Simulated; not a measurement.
# EuHg2, a composed functional: a self-consistent calculation at fixed positions

Program: an electronic-structure code (development build), plane waves with its own PAW datasets. The cell is a known structure type with other elements put in, then strained and with its atoms displaced. It was generated, and needn't be a real material.

## Input

Lengths are in Å, energies in eV and positions fractional. Keys for the starting density, mixing and convergence are left out.

```yaml
crystal:
  lattice:
    - [2.487698, 4.35827, -0.015664]
    - [-2.48727, 4.358023, -0.002382]
    - [-0.009578, -0.007514, 3.580644]
  atoms:
    - { symbol: Eu, position: [0.001281, 0.002798, 0.020331], spin: 7.0 }
    - { symbol: Hg, position: [0.324744, 0.332855, 0.498242] }
    - { symbol: Hg, position: [0.664107, 0.665343, 0.506635] }
kpoints:
  mp_grid: { grid: [3, 3, 3], shift: [0, 0, 0] }
magnetization:
  spin_polarized: true
scf:
  occupations: { method: cold, width: 0.0328 }
hamiltonian:
  pseudopotentials: { kind: paw }
  xc:
    exchange: pbe
    correlation: pbe
    exx: { coeff: 0.175, omega: 0.299 }
basis:
  ecutwfc: 420
```

## Result

The hybrid ran on the mesh above. Its free energy and density were then corrected to a 4×4×5 mesh, by adding the change that a PBE run showed between the two meshes.

- Free energy: -36400.9556 eV per cell, -12133.6519 eV per atom (its zero depends on the PAW datasets)
- Valence electrons: 57
- k-points at the start of the run: 14
- Spin: collinear
- Total spin moment of the cell: about 6.8 μB

Electrons near each atom are the smooth valence density's integral over a sphere (radii in Å: Eu 1.40, Hg 1.40). The spheres may overlap, only waves up to 11 Å⁻¹ are summed, and the values aren't ionic charges. The spin moments are the program's own, from other spheres that don't overlap.

| Atom | Electrons | Spin moment, μB |
|---|---|---|
| Eu 1 | 14.82 | 7.01 |
| Hg 2 | 18.66 | 0.06 |
| Hg 3 | 18.66 | 0.06 |

Long-wave Fourier components of the smooth valence density, as its integral over the cell times exp(-iG·r), in electrons:

| h k l | d, Å | Re | Im |
|---|---|---|---|
| 1 1 0 | 4.358 | -3.72 | -0.99 |
| 1 0 0 | 4.321 | -2.76 | -0.64 |
| 0 1 0 | 4.321 | -3.35 | -0.31 |
| 0 0 1 | 3.581 | -17.4 | -1.00 |
| 1 1 -1 | 2.772 | 20.5 | 1.58 |
| 1 0 -1 | 2.766 | 20.8 | 1.69 |
| 1 1 1 | 2.761 | 21.4 | -1.07 |
| 0 1 1 | 2.760 | 20.1 | -1.42 |
| 0 1 -1 | 2.753 | 21.2 | 1.25 |
| 1 0 1 | 2.748 | 19.6 | -1.01 |
| 2 1 0 | 2.509 | 28.9 | 1.31 |
| 1 2 0 | 2.509 | 29.0 | 0.62 |
| 1 -1 0 | 2.487 | 28.8 | 0.69 |
| 2 2 0 | 2.179 | -1.36 | -1.03 |

This state isn't known to be the ground state.
